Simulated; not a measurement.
# Pt3KI, PBE: a self-consistent calculation at fixed positions

Program: an electronic-structure code (development build), plane waves with its own PAW datasets. The system is an isolated atom, molecule or cluster in a periodic box.

## Input

Lengths are in Å, energies in eV and positions fractional. Keys for the starting density, mixing and convergence are left out.

```yaml
crystal:
  lattice:
    - [16.733821, 0.0, 0.0]
    - [0.0, 16.733821, 0.0]
    - [0.0, 0.0, 16.733821]
  atoms:
    - { symbol: Pt, position: [0.5, 0.5, 0.5] }
    - { symbol: K, position: [0.432456847, 0.473733218, 0.648336959] }
    - { symbol: Pt, position: [0.364913694, 0.447466437, 0.5] }
    - { symbol: I, position: [0.620076716, 0.473733218, 0.442313405] }
    - { symbol: Pt, position: [0.740153433, 0.447466437, 0.5] }
kpoints:
  mp_grid: { grid: [1, 1, 1], shift: [0.0, 0.0, 0.0] }
magnetization:
  spin_polarized: false
scf:
  occupations: { method: fermi_dirac, width: 0.0193 }
  lower_state_search: "off"
hamiltonian:
  pseudopotentials: { kind: paw }
  xc: pbe
basis:
  ecutwfc: 420
```

## Result

- Free energy: -46611.7138 eV per cell, -9322.3428 eV per atom (its zero depends on the PAW datasets)
- Energy extrapolated to zero smearing: -46611.7131 eV per cell
- Valence electrons: 80
- k-points at the start of the run: 1
- Spin: not polarised

Electrons near each atom are the smooth valence density's integral over a sphere (radii in Å: Pt 1.40, K 1.40, I 1.40). The spheres may overlap, only waves up to 11 Å⁻¹ are summed, and the values aren't ionic charges.

| Atom | Electrons |
|---|---|
| Pt 1 | 17.18 |
| K 2 | 7.94 |
| Pt 3 | 16.83 |
| I 4 | 15.51 |
| Pt 5 | 16.99 |

Long-wave Fourier components of the smooth valence density, as its integral over the cell times exp(-iG·r), in electrons:

| h k l | d, Å | Re | Im |
|---|---|---|---|
| 0 0 1 | 16.734 | -74.1 | 0.79 |
| 0 1 0 | 16.734 | -76.2 | -15.6 |
| 1 0 0 | 16.734 | -50.5 | 12.3 |
| 0 1 1 | 11.833 | 70.6 | 13.8 |
| 0 1 -1 | 11.833 | 70.4 | 15.4 |
| 1 0 1 | 11.833 | 52.5 | -14.4 |
| 1 0 -1 | 11.833 | 39.2 | -10.9 |
| 1 1 0 | 11.833 | 51.3 | -4.38 |
| 1 -1 0 | 11.833 | 45.9 | -19.0 |
| 1 1 1 | 9.661 | -53.5 | 6.13 |
| 1 1 -1 | 9.661 | -40.1 | 4.83 |
| 1 -1 1 | 9.661 | -47.5 | 21.5 |
| 1 -1 -1 | 9.661 | -35.3 | 15.8 |
| 0 0 2 | 8.367 | 60.2 | 2.69 |

This state isn't known to be the ground state.
